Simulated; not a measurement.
# Al3Y3Si2Sn, PBE: a self-consistent calculation at fixed positions

Program: an electronic-structure code (development build), plane waves with its own PAW datasets. The cell is a known structure type with other elements put in, then strained and with its atoms displaced. It was generated, and needn't be a real material.

## Input

Lengths are in Å, energies in eV and positions fractional. Keys for the starting density, mixing and convergence are left out.

```yaml
crystal:
  lattice:
    - [3.475215, 6.034541, -0.057449]
    - [-3.547689, 6.076384, 0.000226]
    - [-0.034502, -0.019764, 4.241842]
  atoms:
    - { symbol: Al, position: [0.207835, 0.801079, 0.571675] }
    - { symbol: Al, position: [0.815239, 0.990495, 0.48164] }
    - { symbol: Al, position: [0.995605, 0.242367, 0.483528] }
    - { symbol: "Y", position: [0.631417, 0.358805, 0.980967] }
    - { symbol: "Y", position: [0.445791, 0.982539, 0.986608] }
    - { symbol: "Y", position: [0.010116, 0.619627, 0.936358] }
    - { symbol: Si, position: [0.328374, 0.323488, 0.552058] }
    - { symbol: Si, position: [0.700323, 0.666946, 0.496271] }
    - { symbol: Sn, position: [0.003886, 0.018252, 0.024897] }
kpoints:
  mp_grid: { grid: [3, 3, 4], shift: [0.0, 0.5, 0.5] }
magnetization:
  spin_polarized: false
scf:
  occupations: { method: cold, width: 0.025 }
  lower_state_search: "off"
hamiltonian:
  pseudopotentials: { kind: paw }
  xc: pbe
basis:
  ecutwfc: 420
```

## Result

- Free energy: -20453.9327 eV per cell, -2272.6592 eV per atom (its zero depends on the PAW datasets)
- Energy extrapolated to zero smearing: -20453.9324 eV per cell
- Valence electrons: 64
- k-points at the start of the run: 18
- Spin: not polarised

Electrons near each atom are the smooth valence density's integral over a sphere (radii in Å: Al 1.40, Y 1.40, Si 1.40, Sn 1.40). The spheres may overlap, only waves up to 11 Å⁻¹ are summed, and the values aren't ionic charges.

| Atom | Electrons |
|---|---|
| Al 1 | 2.39 |
| Al 2 | 2.51 |
| Al 3 | 2.34 |
| Y 4 | 9.11 |
| Y 5 | 8.97 |
| Y 6 | 9.11 |
| Si 7 | 3.30 |
| Si 8 | 3.32 |
| Sn 9 | 13.03 |

Long-wave Fourier components of the smooth valence density, as its integral over the cell times exp(-iG·r), in electrons:

| h k l | d, Å | Re | Im |
|---|---|---|---|
| 0 1 0 | 6.106 | 8.62 | -1.29 |
| 1 1 0 | 6.055 | 5.81 | 1.53 |
| 1 0 0 | 6.043 | 7.55 | 2.91 |
| 0 0 1 | 4.241 | 23.3 | 3.77 |
| 1 2 0 | 3.518 | 3.10 | -15.5 |
| 1 -1 0 | 3.511 | 0.45 | -9.94 |
| 1 0 -1 | 3.503 | 3.76 | 1.91 |
| 0 1 1 | 3.499 | 6.08 | -4.59 |
| 1 1 -1 | 3.490 | 8.73 | 3.39 |
| 2 1 0 | 3.482 | 7.85 | 10.4 |
| 0 1 -1 | 3.468 | 8.65 | 2.10 |
| 1 1 1 | 3.458 | 4.20 | -2.11 |
| 1 0 1 | 3.441 | 5.25 | 1.38 |
| 0 2 0 | 3.053 | 10.8 | -0.58 |

This state isn't known to be the ground state.
